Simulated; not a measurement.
# Rb2Cu6S4, PBE: a self-consistent calculation at fixed positions

Program: an electronic-structure code (development build), plane waves with its own PAW datasets. The cell is strained, with displaced atoms. It was generated, and needn't be a real material.

## Input

Lengths are in Å, energies in eV and positions fractional. Keys for the starting density, mixing and convergence are left out.

```yaml
crystal:
  lattice:
    - [0.018275, 3.979872, -0.049503]
    - [7.284826, -1.95559, -0.009374]
    - [3.151903, 0.111924, -7.91869]
  atoms:
    - { symbol: Rb, position: [0.139504, 0.275361, 0.956131] }
    - { symbol: Rb, position: [0.859368, 0.736982, 0.040832] }
    - { symbol: Cu, position: [0.567524, 0.216609, 0.345408] }
    - { symbol: Cu, position: [0.399146, 0.791286, 0.643693] }
    - { symbol: Cu, position: [0.705939, 0.349806, 0.579084] }
    - { symbol: Cu, position: [0.290478, 0.625759, 0.430883] }
    - { symbol: Cu, position: [0.044265, 0.107837, 0.582114] }
    - { symbol: Cu, position: [0.933217, 0.889621, 0.387304] }
    - { symbol: S, position: [0.491801, 0.967561, 0.254336] }
    - { symbol: S, position: [0.487313, 0.073535, 0.749246] }
    - { symbol: S, position: [0.178089, 0.379116, 0.321412] }
    - { symbol: S, position: [0.793809, 0.620787, 0.650638] }
kpoints:
  mp_grid: { grid: [5, 3, 3], shift: [0.5, 0.5, 0.5] }
magnetization:
  spin_polarized: false
scf:
  occupations: { method: fermi_dirac }
  lower_state_search: "off"
hamiltonian:
  pseudopotentials: { kind: paw }
  xc: pbe
basis:
  ecutwfc: 420
```

## Result

- Free energy: -49898.6975 eV per cell, -4158.2248 eV per atom (its zero depends on the PAW datasets)
- Energy extrapolated to zero smearing: -49898.6965 eV per cell
- Valence electrons: 156
- k-points at the start of the run: 23
- Spin: not polarised

Electrons near each atom are the smooth valence density's integral over a sphere (radii in Å: Rb 1.40, Cu 1.40, S 1.32). The spheres may overlap, only waves up to 11 Å⁻¹ are summed, and the values aren't ionic charges.

| Atom | Electrons |
|---|---|
| Rb 1 | 7.52 |
| Rb 2 | 7.50 |
| Cu 3 | 18.84 |
| Cu 4 | 18.54 |
| Cu 5 | 18.98 |
| Cu 6 | 18.58 |
| Cu 7 | 18.62 |
| Cu 8 | 18.79 |
| S 9 | 5.54 |
| S 10 | 5.62 |
| S 11 | 5.48 |
| S 12 | 5.44 |

Long-wave Fourier components of the smooth valence density, as its integral over the cell times exp(-iG·r), in electrons:

| h k l | d, Å | Re | Im |
|---|---|---|---|
| 0 0 1 | 7.902 | -74.2 | -2.91 |
| 0 1 0 | 6.764 | 13.4 | -2.98 |
| 0 1 1 | 6.472 | -6.51 | -0.52 |
| 0 1 -1 | 4.391 | -3.09 | 2.30 |
| 0 1 2 | 4.155 | -10.6 | 0.96 |
| 0 0 2 | 3.951 | 18.5 | -0.06 |
| 1 -1 0 | 3.818 | -6.40 | -0.53 |
| 1 0 0 | 3.817 | -3.77 | -1.12 |
| 0 2 1 | 3.641 | 7.90 | 0.27 |
| 1 0 1 | 3.625 | 6.42 | 0.08 |
| 1 -1 -1 | 3.553 | 16.5 | 3.20 |
| 0 2 0 | 3.382 | -30.2 | 0.11 |
| 1 -1 1 | 3.332 | 2.65 | -6.80 |
| 1 0 -1 | 3.275 | 1.69 | 1.83 |

This state isn't known to be the ground state.
